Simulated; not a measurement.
# Se2GdDy, r2SCAN: a self-consistent calculation at fixed positions

Program: an electronic-structure code (development build), plane waves with its own PAW datasets. The cell is a known structure type with other elements put in, at an estimated volume. It was generated, and needn't be a real material.

## Input

Lengths are in Å, energies in eV and positions fractional. Keys for the starting density, mixing and convergence are left out.

```yaml
crystal:
  lattice:
    - [4.073848, 0.0, 0.0]
    - [-2.036924, 3.528056, 0.0]
    - [-2.036924, 1.176019, 7.573858]
  atoms:
    - { symbol: Se, position: [0.23314, 0.76686, 0.69942] }
    - { symbol: Se, position: [0.76686, 0.23314, 0.30058] }
    - { symbol: Gd, position: [0.5, 0.5, 0.5] }
    - { symbol: Dy, position: [0.0, 0.0, 0.0] }
kpoints:
  mp_grid: { grid: [5, 5, 3], shift: [0.5, 0.5, 0.0] }
magnetization:
  spin_polarized: false
scf:
  occupations: { method: fermi_dirac }
hamiltonian:
  pseudopotentials: { kind: paw }
  xc: r2scan
basis:
  ecutwfc: 500
```

## Result

- Free energy: -30915.8682 eV per cell, -7728.9670 eV per atom (its zero depends on the PAW datasets)
- Energy extrapolated to zero smearing: -30915.6513 eV per cell
- Valence electrons: 70
- k-points at the start of the run: 38 (the crystal's symmetry wasn't imposed)
- Spin: not polarised

Electrons near each atom are the smooth valence density's integral over a sphere (radii in Å: Se 1.40, Gd 1.40, Dy 1.40). The spheres may overlap, only waves up to 11 Å⁻¹ are summed, and the values aren't ionic charges.

| Atom | Electrons |
|---|---|
| Se 1 | 15.22 |
| Se 2 | 15.22 |
| Gd 3 | 15.94 |
| Dy 4 | 17.75 |

Long-wave Fourier components of the smooth valence density, as its integral over the cell times exp(-iG·r), in electrons:

| h k l | d, Å | Re | Im |
|---|---|---|---|
| 0 0 1 | 7.574 | -7.41 | 0.00 |
| 0 0 2 | 3.787 | 6.88 | 0.00 |
| 0 1 0 | 3.486 | 4.60 | 0.00 |
| 1 0 0 | 3.486 | 4.60 | 0.00 |
| 1 -1 -1 | 3.486 | 4.59 | 0.00 |
| 0 1 1 | 3.369 | 2.23 | 0.00 |
| 1 0 -1 | 3.369 | 2.23 | 0.00 |
| 1 -1 0 | 3.369 | 2.22 | 0.00 |
| 1 0 1 | 2.997 | 43.2 | 0.00 |
| 1 -1 -2 | 2.997 | 43.2 | 0.00 |
| 0 1 -1 | 2.997 | 43.2 | 0.00 |
| 0 1 2 | 2.787 | 12.6 | 0.00 |
| 1 0 -2 | 2.787 | 12.6 | 0.00 |
| 1 -1 1 | 2.787 | 12.6 | 0.00 |

This state isn't known to be the ground state.
